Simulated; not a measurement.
# Ba3Hg2O6, r2SCAN: a self-consistent calculation at fixed positions

Program: an electronic-structure code (development build), plane waves with its own PAW datasets. The cell is a known structure type with other elements put in, at an estimated volume. It was generated, and needn't be a real material.

## Input

Lengths are in Å, energies in eV and positions fractional. Keys for the starting density, mixing and convergence are left out.

```yaml
crystal:
  lattice:
    - [0.0, 4.158039, 0.0]
    - [4.158039, 0.0, 0.0]
    - [2.079019, 2.079019, -10.755361]
  atoms:
    - { symbol: Ba, position: [0.5, 0.5, 0.0] }
    - { symbol: Hg, position: [0.10234, 0.10234, 0.79532] }
    - { symbol: Hg, position: [0.89766, 0.89766, 0.20468] }
    - { symbol: O, position: [0.1976, 0.1976, 0.6048] }
    - { symbol: O, position: [0.8024, 0.8024, 0.3952] }
    - { symbol: Ba, position: [0.68335, 0.68335, 0.6333] }
    - { symbol: Ba, position: [0.31665, 0.31665, 0.3667] }
    - { symbol: O, position: [0.0833, 0.5833, 0.8334] }
    - { symbol: O, position: [0.5833, 0.0833, 0.8334] }
    - { symbol: O, position: [0.9167, 0.4167, 0.1666] }
    - { symbol: O, position: [0.4167, 0.9167, 0.1666] }
kpoints:
  mp_grid: { grid: [5, 5, 2], shift: [0.5, 0.5, 0.5] }
magnetization:
  spin_polarized: false
scf:
  occupations: { method: gaussian, width: 0.2283 }
  lower_state_search: "off"
hamiltonian:
  pseudopotentials: { kind: paw }
  xc: r2scan
basis:
  ecutwfc: 500
```

## Result

- Free energy: -48962.6291 eV per cell, -4451.1481 eV per atom (its zero depends on the PAW datasets)
- Energy extrapolated to zero smearing: -48962.5833 eV per cell
- Valence electrons: 106
- k-points at the start of the run: 15
- Spin: not polarised

Electrons near each atom are the smooth valence density's integral over a sphere (radii in Å: Ba 1.40, Hg 1.40, O 0.95). The spheres may overlap, only waves up to 11 Å⁻¹ are summed, and the values aren't ionic charges.

| Atom | Electrons |
|---|---|
| Ba 1 | 7.42 |
| Hg 2 | 18.97 |
| Hg 3 | 18.97 |
| O 4 | 5.65 |
| O 5 | 5.65 |
| Ba 6 | 7.37 |
| Ba 7 | 7.37 |
| O 8 | 5.65 |
| O 9 | 5.65 |
| O 10 | 5.65 |
| O 11 | 5.65 |

Long-wave Fourier components of the smooth valence density, as its integral over the cell times exp(-iG·r), in electrons:

| h k l | d, Å | Re | Im |
|---|---|---|---|
| 0 0 1 | 10.755 | 10.2 | 0.00 |
| 0 0 2 | 5.378 | -31.4 | 0.00 |
| 0 1 0 | 4.082 | 17.9 | 0.00 |
| 0 1 1 | 4.082 | 17.9 | 0.00 |
| 1 0 0 | 4.082 | 17.9 | 0.00 |
| 1 0 1 | 4.082 | 17.9 | 0.00 |
| 0 1 2 | 3.597 | -14.3 | 0.00 |
| 0 1 -1 | 3.597 | -14.3 | 0.00 |
| 1 0 2 | 3.597 | -14.3 | 0.00 |
| 1 0 -1 | 3.597 | -14.3 | 0.00 |
| 0 0 3 | 3.585 | -25.4 | 0.00 |
| 0 1 3 | 2.990 | -24.9 | 0.00 |
| 0 1 -2 | 2.990 | -24.9 | 0.00 |
| 1 0 3 | 2.990 | -24.9 | 0.00 |

This state isn't known to be the ground state.
